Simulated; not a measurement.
# Au2Pr2Si4, PBE: a self-consistent calculation at fixed positions

Program: an electronic-structure code (development build), plane waves with its own PAW datasets. The cell is a known structure type with other elements put in, then strained and with its atoms displaced. It was generated, and needn't be a real material.

## Input

Lengths are in Å, energies in eV and positions fractional. Keys for the starting density, mixing and convergence are left out.

```yaml
crystal:
  lattice:
    - [4.501138, 0.007092, 0.026041]
    - [2.24224, -5.25295, -0.031937]
    - [-0.046649, -0.068576, -7.946192]
  atoms:
    - { symbol: Au, position: [0.760066, 0.44695, 0.742197] }
    - { symbol: Au, position: [0.211746, 0.552535, 0.264904] }
    - { symbol: Pr, position: [0.104826, 0.856784, 0.737064] }
    - { symbol: Pr, position: [0.906775, 0.097442, 0.248079] }
    - { symbol: Si, position: [0.289086, 0.312484, 0.911539] }
    - { symbol: Si, position: [0.747631, 0.651169, 0.450219] }
    - { symbol: Si, position: [0.658764, 0.712974, 0.032175] }
    - { symbol: Si, position: [0.327366, 0.271462, 0.589149] }
kpoints:
  mp_grid: { grid: [4, 4, 3], shift: [0.0, 0.0, 0.0] }
magnetization:
  spin_polarized: false
scf:
  occupations: { method: fermi_dirac }
  lower_state_search: "off"
hamiltonian:
  pseudopotentials: { kind: paw }
  xc: pbe
basis:
  ecutwfc: 420
```

## Result

- Free energy: -42710.4092 eV per cell, -5338.8012 eV per atom (its zero depends on the PAW datasets)
- Energy extrapolated to zero smearing: -42709.8801 eV per cell
- Valence electrons: 80
- k-points at the start of the run: 26
- Spin: not polarised

Electrons near each atom are the smooth valence density's integral over a sphere (radii in Å: Au 1.40, Pr 1.40, Si 1.40). The spheres may overlap, only waves up to 11 Å⁻¹ are summed, and the values aren't ionic charges.

| Atom | Electrons |
|---|---|
| Au 1 | 18.01 |
| Au 2 | 17.87 |
| Pr 3 | 10.40 |
| Pr 4 | 10.34 |
| Si 5 | 3.08 |
| Si 6 | 3.16 |
| Si 7 | 2.93 |
| Si 8 | 3.12 |

Long-wave Fourier components of the smooth valence density, as its integral over the cell times exp(-iG·r), in electrons:

| h k l | d, Å | Re | Im |
|---|---|---|---|
| 0 0 1 | 7.945 | -3.19 | 1.89 |
| 0 1 0 | 5.256 | -20.2 | 1.69 |
| 0 1 1 | 4.418 | 3.52 | -2.01 |
| 0 1 -1 | 4.349 | 0.35 | 1.42 |
| 1 0 0 | 4.142 | 14.7 | -0.20 |
| 1 1 0 | 4.133 | 14.5 | 1.96 |
| 0 0 2 | 3.973 | -38.5 | 0.19 |
| 1 0 -1 | 3.699 | 14.7 | 3.79 |
| 1 1 -1 | 3.672 | -23.7 | -2.32 |
| 1 1 1 | 3.661 | 22.5 | 0.40 |
| 1 0 1 | 3.647 | -17.2 | -2.56 |
| 0 1 2 | 3.196 | 12.6 | -2.64 |
| 0 1 -2 | 3.143 | 13.9 | 2.07 |
| 1 0 -2 | 2.892 | -15.2 | 0.52 |

This state isn't known to be the ground state.
